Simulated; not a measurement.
# Sr6Zn3N6, PBE: a self-consistent calculation at fixed positions

Program: an electronic-structure code (development build), plane waves with its own PAW datasets. The cell is a slab in vacuum. It was generated, and needn't be a real material.

## Input

Lengths are in Å, energies in eV and positions fractional. Keys for the starting density, mixing and convergence are left out.

```yaml
crystal:
  lattice:
    - [6.957073, 0.0, 0.0]
    - [1.108477, -3.777644, 0.0]
    - [0.0, 0.0, 27.17337587]
  atoms:
    - { symbol: Sr, position: [0.344821, 0.323221, 0.33822002] }
    - { symbol: Sr, position: [0.542564, 0.215317, 0.46856443] }
    - { symbol: Sr, position: [0.717705, 0.149554, 0.60522543] }
    - { symbol: Sr, position: [0.782541, 0.603879, 0.37607921] }
    - { symbol: Sr, position: [0.960918, 0.513274, 0.51288844] }
    - { symbol: Sr, position: [0.155034, 0.424279, 0.64703675] }
    - { symbol: Zn, position: [0.178265, 0.91736, 0.42809268] }
    - { symbol: Zn, position: [0.323598, 0.868893, 0.55911559] }
    - { symbol: Zn, position: [0.51392, 0.734597, 0.68719382] }
    - { symbol: "N", position: [0.721752, 0.122465, 0.31280618] }
    - { symbol: "N", position: [0.886291, 0.016483, 0.44484765] }
    - { symbol: "N", position: [0.07521, 0.963526, 0.57553923] }
    - { symbol: "N", position: [0.430744, 0.774828, 0.40131628] }
    - { symbol: "N", position: [0.597455, 0.702665, 0.54179626] }
    - { symbol: "N", position: [0.763225, 0.654928, 0.67097785] }
kpoints:
  mp_grid: { grid: [3, 5, 1], shift: [0.5, 0.5, 0.0] }
magnetization:
  spin_polarized: false
scf:
  occupations: { method: fermi_dirac, width: 0.099 }
  lower_state_search: "off"
hamiltonian:
  pseudopotentials: { kind: paw }
  xc: pbe
efield:
  axis: 3
  dipole_correction: true
  amplitude: 0.148
basis:
  ecutwfc: 420
```

## Result

- Free energy: -33527.6498 eV per cell, -2235.1767 eV per atom (its zero depends on the PAW datasets)
- Energy extrapolated to zero smearing: -33527.4946 eV per cell
- Valence electrons: 126
- k-points at the start of the run: 8
- Spin: not polarised

Electrons near each atom are the smooth valence density's integral over a sphere (radii in Å: Sr 1.40, Zn 1.40, N 1.02). The spheres may overlap, only waves up to 11 Å⁻¹ are summed, and the values aren't ionic charges.

| Atom | Electrons |
|---|---|
| Sr 1 | 8.07 |
| Sr 2 | 8.13 |
| Sr 3 | 8.12 |
| Sr 4 | 8.14 |
| Sr 5 | 8.11 |
| Sr 6 | 8.02 |
| Zn 7 | 11.72 |
| Zn 8 | 12.17 |
| Zn 9 | 11.67 |
| N 10 | 4.40 |
| N 11 | 4.67 |
| N 12 | 4.86 |
| N 13 | 4.77 |
| N 14 | 4.71 |
| N 15 | 4.73 |

Long-wave Fourier components of the smooth valence density, as its integral over the cell times exp(-iG·r), in electrons:

| h k l | d, Å | Re | Im |
|---|---|---|---|
| 0 0 1 | 27.173 | -94.2 | 6.35 |
| 0 0 2 | 13.587 | 27.8 | -4.58 |
| 0 0 3 | 9.058 | 18.1 | -3.02 |
| 0 0 4 | 6.793 | -19.6 | 6.59 |
| 1 0 0 | 6.676 | -11.9 | -0.14 |
| 1 0 1 | 6.483 | 3.87 | -0.27 |
| 1 0 -1 | 6.483 | 4.81 | 5.78 |
| 1 0 2 | 5.992 | 9.35 | -5.44 |
| 1 0 -2 | 5.992 | 7.97 | -7.73 |
| 0 0 5 | 5.435 | 0.42 | -0.93 |
| 1 0 3 | 5.374 | -10.9 | 7.64 |
| 1 0 -3 | 5.374 | -10.7 | 2.47 |
| 1 0 4 | 4.761 | -1.46 | 1.14 |
| 1 0 -4 | 4.761 | 1.21 | 3.24 |

This state isn't known to be the ground state.
